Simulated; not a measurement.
# Br6Be2, PBE: a self-consistent calculation at fixed positions

Program: an electronic-structure code (development build), plane waves with its own PAW datasets. The cell is a known structure type with other elements put in, at an estimated volume. It was generated, and needn't be a real material.

## Input

Lengths are in Å, energies in eV and positions fractional. Keys for the starting density, mixing and convergence are left out.

```yaml
crystal:
  lattice:
    - [7.256922, 0.0, 0.0]
    - [-3.628461, 6.28468, 0.0]
    - [0.0, 0.0, 4.1426]
  atoms:
    - { symbol: Br, position: [0.3877, 0.3019, 0.25] }
    - { symbol: Br, position: [0.0858, 0.3877, 0.75] }
    - { symbol: Br, position: [0.6981, 0.0858, 0.25] }
    - { symbol: Br, position: [0.6123, 0.6981, 0.75] }
    - { symbol: Br, position: [0.9142, 0.6123, 0.25] }
    - { symbol: Br, position: [0.3019, 0.9142, 0.75] }
    - { symbol: Be, position: [0.3333, 0.6667, 0.25] }
    - { symbol: Be, position: [0.6666, 0.3333, 0.75] }
kpoints:
  mp_grid: { grid: [3, 3, 4], shift: [0.0, 0.0, 0.0] }
magnetization:
  spin_polarized: false
scf:
  occupations: { method: fermi_dirac }
  lower_state_search: "off"
hamiltonian:
  pseudopotentials: { kind: paw }
  xc: pbe
basis:
  ecutwfc: 420
```

## Result

- Free energy: -16883.1031 eV per cell, -2110.3879 eV per atom (its zero depends on the PAW datasets)
- Energy extrapolated to zero smearing: -16882.9505 eV per cell
- Valence electrons: 46
- k-points at the start of the run: 15
- Spin: not polarised

Electrons near each atom are the smooth valence density's integral over a sphere (radii in Å: Br 1.40, Be 1.31). The spheres may overlap, only waves up to 11 Å⁻¹ are summed, and the values aren't ionic charges.

| Atom | Electrons |
|---|---|
| Br 1 | 5.95 |
| Br 2 | 5.95 |
| Br 3 | 5.95 |
| Br 4 | 5.95 |
| Br 5 | 5.95 |
| Br 6 | 5.95 |
| Be 7 | 1.01 |
| Be 8 | 1.01 |

Long-wave Fourier components of the smooth valence density, as its integral over the cell times exp(-iG·r), in electrons:

| h k l | d, Å | Re | Im |
|---|---|---|---|
| 0 1 0 | 6.285 | -3.81 | 0.00 |
| 1 0 0 | 6.285 | -3.81 | 0.00 |
| 1 -1 0 | 6.285 | -3.81 | 0.00 |
| 1 1 0 | 3.628 | -7.47 | 0.00 |
| 1 -2 0 | 3.628 | -7.47 | 0.00 |
| 2 -1 0 | 3.628 | -7.47 | 0.00 |
| 0 1 1 | 3.459 | -4.95 | 0.00 |
| 0 1 -1 | 3.459 | 4.95 | 0.00 |
| 1 0 1 | 3.459 | 4.95 | 0.00 |
| 1 0 -1 | 3.459 | -4.95 | 0.00 |
| 1 -1 1 | 3.459 | -4.95 | 0.00 |
| 1 -1 -1 | 3.459 | 4.95 | 0.00 |
| 0 2 0 | 3.142 | -1.27 | 0.00 |
| 2 0 0 | 3.142 | -1.27 | 0.00 |

This state isn't known to be the ground state.
